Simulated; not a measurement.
# Ba2O6NaIr, HSE06: a self-consistent calculation at fixed positions

Program: an electronic-structure code (development build), plane waves with its own PAW datasets. The cell is a known structure type with other elements put in, then strained and with its atoms displaced. It was generated, and needn't be a real material.

## Input

Lengths are in Å, energies in eV and positions fractional. Keys for the starting density, mixing and convergence are left out.

```yaml
crystal:
  lattice:
    - [0.009027, 4.1181, 4.123771]
    - [4.179861, -0.010747, 4.143545]
    - [4.177928, 4.135941, -0.008814]
  atoms:
    - { symbol: Ba, position: [0.245043, 0.240902, 0.270654] }
    - { symbol: Ba, position: [0.757388, 0.732673, 0.750944] }
    - { symbol: O, position: [0.758904, 0.246789, 0.220681] }
    - { symbol: O, position: [0.240009, 0.778469, 0.199717] }
    - { symbol: O, position: [0.227344, 0.787837, 0.753014] }
    - { symbol: O, position: [0.792564, 0.214619, 0.779211] }
    - { symbol: O, position: [0.240645, 0.205361, 0.773208] }
    - { symbol: O, position: [0.751948, 0.774946, 0.245993] }
    - { symbol: Na, position: [0.511293, 0.500651, 0.504555] }
    - { symbol: Ir, position: [0.997369, 0.993703, 0.017773] }
kpoints:
  mp_grid: { grid: [2, 2, 2], shift: [0, 0, 0] }
magnetization:
  spin_polarized: false
scf:
  occupations: { method: fermi_dirac }
hamiltonian:
  pseudopotentials: { kind: paw }
  xc: hse06
basis:
  ecutwfc: 420
```

## Result

The hybrid ran on the mesh above. Its free energy and density were then corrected to a 4×4×4 mesh, by adding the change that a PBE run showed between the two meshes.

- Free energy: -28736.2379 eV per cell, -2873.6238 eV per atom (its zero depends on the PAW datasets)
- Valence electrons: 82
- k-points at the start of the run: 8
- Spin: not polarised

Electrons near each atom are the smooth valence density's integral over a sphere (radii in Å: Ba 1.40, O 0.95, Na 1.40, Ir 1.40). The spheres may overlap, only waves up to 11 Å⁻¹ are summed, and the values aren't ionic charges.

| Atom | Electrons |
|---|---|
| Ba 1 | 7.34 |
| Ba 2 | 7.34 |
| O 3 | 5.70 |
| O 4 | 5.79 |
| O 5 | 5.68 |
| O 6 | 5.75 |
| O 7 | 5.73 |
| O 8 | 5.70 |
| Na 9 | 8.64 |
| Ir 10 | 17.40 |

Long-wave Fourier components of the smooth valence density, as its integral over the cell times exp(-iG·r), in electrons:

| h k l | d, Å | Re | Im |
|---|---|---|---|
| 0 1 0 | 4.802 | 11.0 | 0.54 |
| 0 0 1 | 4.800 | 9.21 | -0.86 |
| 1 1 1 | 4.786 | 11.5 | 0.21 |
| 1 0 0 | 4.772 | 9.05 | 0.63 |
| 0 1 1 | 4.174 | 19.3 | -0.08 |
| 1 1 0 | 4.138 | 19.5 | -3.10 |
| 1 0 1 | 4.132 | 20.4 | 0.21 |
| 1 2 1 | 2.943 | 14.5 | -0.12 |
| 1 1 2 | 2.939 | 14.5 | -4.46 |
| 1 0 -1 | 2.935 | 13.6 | -0.58 |
| 1 -1 0 | 2.934 | 14.5 | -1.89 |
| 0 1 -1 | 2.934 | 14.7 | 0.16 |
| 2 1 1 | 2.914 | 14.2 | -0.42 |
| 0 2 1 | 2.515 | 3.37 | 0.63 |

This state isn't known to be the ground state.
